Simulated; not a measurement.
# Rh4Sb4S4, r2SCAN: a self-consistent calculation at fixed positions

Program: an electronic-structure code (development build), plane waves with its own PAW datasets. The cell is a known structure type with other elements put in, then strained and with its atoms displaced. It was generated, and needn't be a real material.

## Input

Lengths are in Å, energies in eV and positions fractional. Keys for the starting density, mixing and convergence are left out.

```yaml
crystal:
  lattice:
    - [6.204003, 0.063748, -0.088]
    - [0.062795, 6.057311, 0.106364]
    - [2.255589, 0.124038, 5.705326]
  atoms:
    - { symbol: Rh, position: [0.707869, 0.012766, 0.292906] }
    - { symbol: Rh, position: [0.297049, 0.517776, 0.193561] }
    - { symbol: Rh, position: [0.302917, 0.982662, 0.702902] }
    - { symbol: Rh, position: [0.692681, 0.483019, 0.808078] }
    - { symbol: Sb, position: [0.146525, 0.134636, 0.138236] }
    - { symbol: Sb, position: [0.849329, 0.626177, 0.370722] }
    - { symbol: Sb, position: [0.855708, 0.869169, 0.86739] }
    - { symbol: Sb, position: [0.150901, 0.369493, 0.625228] }
    - { symbol: S, position: [0.64558, 0.146076, 0.665176] }
    - { symbol: S, position: [0.361623, 0.646483, 0.828309] }
    - { symbol: S, position: [0.358455, 0.854001, 0.326418] }
    - { symbol: S, position: [0.641156, 0.360279, 0.166124] }
kpoints:
  mp_grid: { grid: [3, 3, 3], shift: [0.5, 0.0, 0.5] }
magnetization:
  spin_polarized: false
scf:
  occupations: { method: fermi_dirac }
  lower_state_search: "off"
hamiltonian:
  pseudopotentials: { kind: paw }
  xc: r2scan
basis:
  ecutwfc: 500
```

## Result

- Free energy: -55285.5250 eV per cell, -4607.1271 eV per atom (its zero depends on the PAW datasets)
- Energy extrapolated to zero smearing: -55285.4243 eV per cell
- Valence electrons: 152
- k-points at the start of the run: 14
- Spin: not polarised

Electrons near each atom are the smooth valence density's integral over a sphere (radii in Å: Rh 1.40, Sb 1.40, S 1.32). The spheres may overlap, only waves up to 11 Å⁻¹ are summed, and the values aren't ionic charges.

| Atom | Electrons |
|---|---|
| Rh 1 | 16.71 |
| Rh 2 | 16.82 |
| Rh 3 | 16.73 |
| Rh 4 | 16.83 |
| Sb 5 | 13.16 |
| Sb 6 | 13.19 |
| Sb 7 | 13.15 |
| Sb 8 | 13.17 |
| S 9 | 5.60 |
| S 10 | 5.76 |
| S 11 | 5.58 |
| S 12 | 5.71 |

Long-wave Fourier components of the smooth valence density, as the integral over the cell of the density times exp(-iG·r), in electrons:

| h k l | d, Å | Re | Im |
|---|---|---|---|
| 0 1 0 | 6.053 | -0.57 | 0.19 |
| 1 0 0 | 5.802 | -0.08 | -0.01 |
| 0 0 1 | 5.734 | 1.25 | -0.71 |
| 1 0 1 | 5.074 | -0.60 | -1.22 |
| 0 1 1 | 4.239 | -1.24 | 0.55 |
| 1 1 0 | 4.202 | -10.3 | -0.01 |
| 1 -1 0 | 4.175 | 12.3 | 0.82 |
| 0 1 -1 | 4.091 | -0.28 | 0.18 |
| 1 1 1 | 3.962 | 42.3 | 1.31 |
| 1 -1 1 | 3.820 | 42.1 | -0.43 |
| 1 0 -1 | 3.505 | -1.35 | 2.04 |
| 2 0 1 | 3.062 | -0.11 | 1.44 |
| 1 -1 -1 | 3.057 | -5.58 | 0.21 |
| 1 0 2 | 3.032 | -33.7 | 0.49 |

This state isn't known to be the ground state.
